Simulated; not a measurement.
# Cr4As4Al, a composed functional: a self-consistent calculation at fixed positions

Program: an electronic-structure code (development build), plane waves with its own PAW datasets. The cell is a crystal's, with a point defect. It was generated, and needn't be a real material.

## Input

Lengths are in Å, energies in eV and positions fractional. Keys for the starting density, mixing and convergence are left out.

```yaml
crystal:
  lattice:
    - [6.512235, -0.147258, -0.067698]
    - [-0.135371, 5.984566, -0.054065]
    - [-0.035248, -0.030621, 3.408385]
  atoms:
    - { symbol: Cr, position: [0.168171, 0.945456, 0.272741] }
    - { symbol: Cr, position: [0.863316, 0.020098, 0.729902] }
    - { symbol: Cr, position: [0.662276, 0.48683, 0.724214] }
    - { symbol: Cr, position: [0.307196, 0.514252, 0.255799] }
    - { symbol: As, position: [0.63663, 0.158017, 0.189059] }
    - { symbol: As, position: [0.345088, 0.819547, 0.69208] }
    - { symbol: As, position: [0.123782, 0.314527, 0.780636] }
    - { symbol: As, position: [0.913496, 0.72221, 0.26629] }
    - { symbol: Al, position: [0.590538, 0.812565, 0.201442] }
kpoints:
  mp_grid: { grid: [3, 3, 5], shift: [0.5, 0.5, 0.0] }
magnetization:
  spin_polarized: false
scf:
  occupations: { method: fermi_dirac, width: 0.0162 }
  lower_state_search: "off"
hamiltonian:
  pseudopotentials: { kind: paw }
  xc: { exchange: r2scan, correlation: pbesol }
basis:
  ecutwfc: 500
```

## Result

- Free energy: -33561.4931 eV per cell, -3729.0548 eV per atom (its zero depends on the PAW datasets)
- Energy extrapolated to zero smearing: -33561.4900 eV per cell
- Valence electrons: 119
- k-points at the start of the run: 23
- Spin: not polarised

Electrons near each atom are the smooth valence density's integral over a sphere (radii in Å: Cr 1.40, As 1.40, Al 1.40). The spheres may overlap, only waves up to 11 Å⁻¹ are summed, and the values aren't ionic charges.

| Atom | Electrons |
|---|---|
| Cr 1 | 14.37 |
| Cr 2 | 13.80 |
| Cr 3 | 13.23 |
| Cr 4 | 13.67 |
| As 5 | 14.60 |
| As 6 | 15.11 |
| As 7 | 14.33 |
| As 8 | 14.80 |
| Al 9 | 3.37 |

Long-wave Fourier components of the smooth valence density, as its integral over the cell times exp(-iG·r), in electrons:

| h k l | d, Å | Re | Im |
|---|---|---|---|
| 1 0 0 | 6.506 | 6.45 | -4.84 |
| 0 1 0 | 5.979 | 5.44 | 6.35 |
| 1 -1 0 | 4.506 | 1.39 | 0.89 |
| 1 1 0 | 4.306 | 17.9 | 6.27 |
| 0 0 1 | 3.407 | -3.39 | -1.07 |
| 2 0 0 | 3.253 | -18.4 | -3.54 |
| 1 0 -1 | 3.045 | 3.97 | 3.75 |
| 1 0 1 | 2.992 | -5.19 | 3.06 |
| 0 2 0 | 2.990 | 7.50 | 6.30 |
| 0 1 -1 | 2.985 | -9.64 | -6.43 |
| 0 1 1 | 2.937 | 8.29 | -12.0 |
| 2 -1 0 | 2.914 | 33.3 | 3.75 |
| 2 1 0 | 2.804 | -28.3 | 5.03 |
| 1 -2 0 | 2.765 | -28.0 | -2.97 |

This state isn't known to be the ground state.
